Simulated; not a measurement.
# O6Ag2YRh, PBE: a self-consistent calculation at fixed positions

Program: an electronic-structure code (development build), plane waves with its own PAW datasets. The cell is a known structure type with other elements put in, then strained and with its atoms displaced. It was generated, and needn't be a real material.

## Input

Lengths are in Å, energies in eV and positions fractional. Keys for the starting density, mixing and convergence are left out.

```yaml
crystal:
  lattice:
    - [0.001508, 3.829125, 3.831015]
    - [3.932278, 0.00546, 3.827063]
    - [4.018113, 3.911008, -0.080375]
  atoms:
    - { symbol: O, position: [0.735981, 0.263199, 0.253279] }
    - { symbol: O, position: [0.268263, 0.720675, 0.268574] }
    - { symbol: O, position: [0.260048, 0.749207, 0.737457] }
    - { symbol: O, position: [0.736563, 0.272933, 0.739302] }
    - { symbol: O, position: [0.265422, 0.271164, 0.734272] }
    - { symbol: O, position: [0.740468, 0.737479, 0.271819] }
    - { symbol: Ag, position: [0.239099, 0.263686, 0.243313] }
    - { symbol: Ag, position: [0.749653, 0.760937, 0.730114] }
    - { symbol: "Y", position: [0.004961, 0.993992, 0.991722] }
    - { symbol: Rh, position: [0.491254, 0.499243, 0.503245] }
kpoints:
  mp_grid: { grid: [4, 4, 4], shift: [0.5, 0.0, 0.5] }
magnetization:
  spin_polarized: false
scf:
  occupations: { method: fermi_dirac }
  lower_state_search: "off"
hamiltonian:
  pseudopotentials: { kind: paw }
  xc: pbe
basis:
  ecutwfc: 420
```

## Result

- Free energy: -28829.5484 eV per cell, -2882.9548 eV per atom (its zero depends on the PAW datasets)
- Energy extrapolated to zero smearing: -28829.4549 eV per cell
- Valence electrons: 102
- k-points at the start of the run: 32
- Spin: not polarised

Electrons near each atom are the smooth valence density's integral over a sphere (radii in Å: O 0.95, Ag 1.40, Y 1.40, Rh 1.40). The spheres may overlap, only waves up to 11 Å⁻¹ are summed, and the values aren't ionic charges.

| Atom | Electrons |
|---|---|
| O 1 | 5.63 |
| O 2 | 5.75 |
| O 3 | 5.69 |
| O 4 | 5.71 |
| O 5 | 5.76 |
| O 6 | 5.70 |
| Ag 7 | 17.73 |
| Ag 8 | 17.73 |
| Y 9 | 9.92 |
| Rh 10 | 18.06 |

Long-wave Fourier components of the smooth valence density, as its integral over the cell times exp(-iG·r), in electrons:

| h k l | d, Å | Re | Im |
|---|---|---|---|
| 0 0 1 | 4.602 | -9.73 | 0.59 |
| 1 1 1 | 4.477 | -6.28 | 0.05 |
| 1 0 0 | 4.474 | -7.26 | -0.85 |
| 0 1 0 | 4.471 | -9.21 | 0.27 |
| 0 1 1 | 3.973 | 0.02 | -0.17 |
| 1 1 0 | 3.868 | 0.17 | 2.24 |
| 1 0 1 | 3.866 | 0.37 | -2.47 |
| 1 1 2 | 2.802 | 30.0 | 3.13 |
| 1 0 -1 | 2.801 | 30.3 | -0.61 |
| 0 1 -1 | 2.761 | 29.9 | -4.51 |
| 1 2 1 | 2.743 | 29.7 | 1.11 |
| 1 -1 0 | 2.741 | 29.8 | 2.74 |
| 2 1 1 | 2.708 | 29.4 | 3.92 |
| 0 1 2 | 2.417 | -2.59 | 1.12 |

This state isn't known to be the ground state.
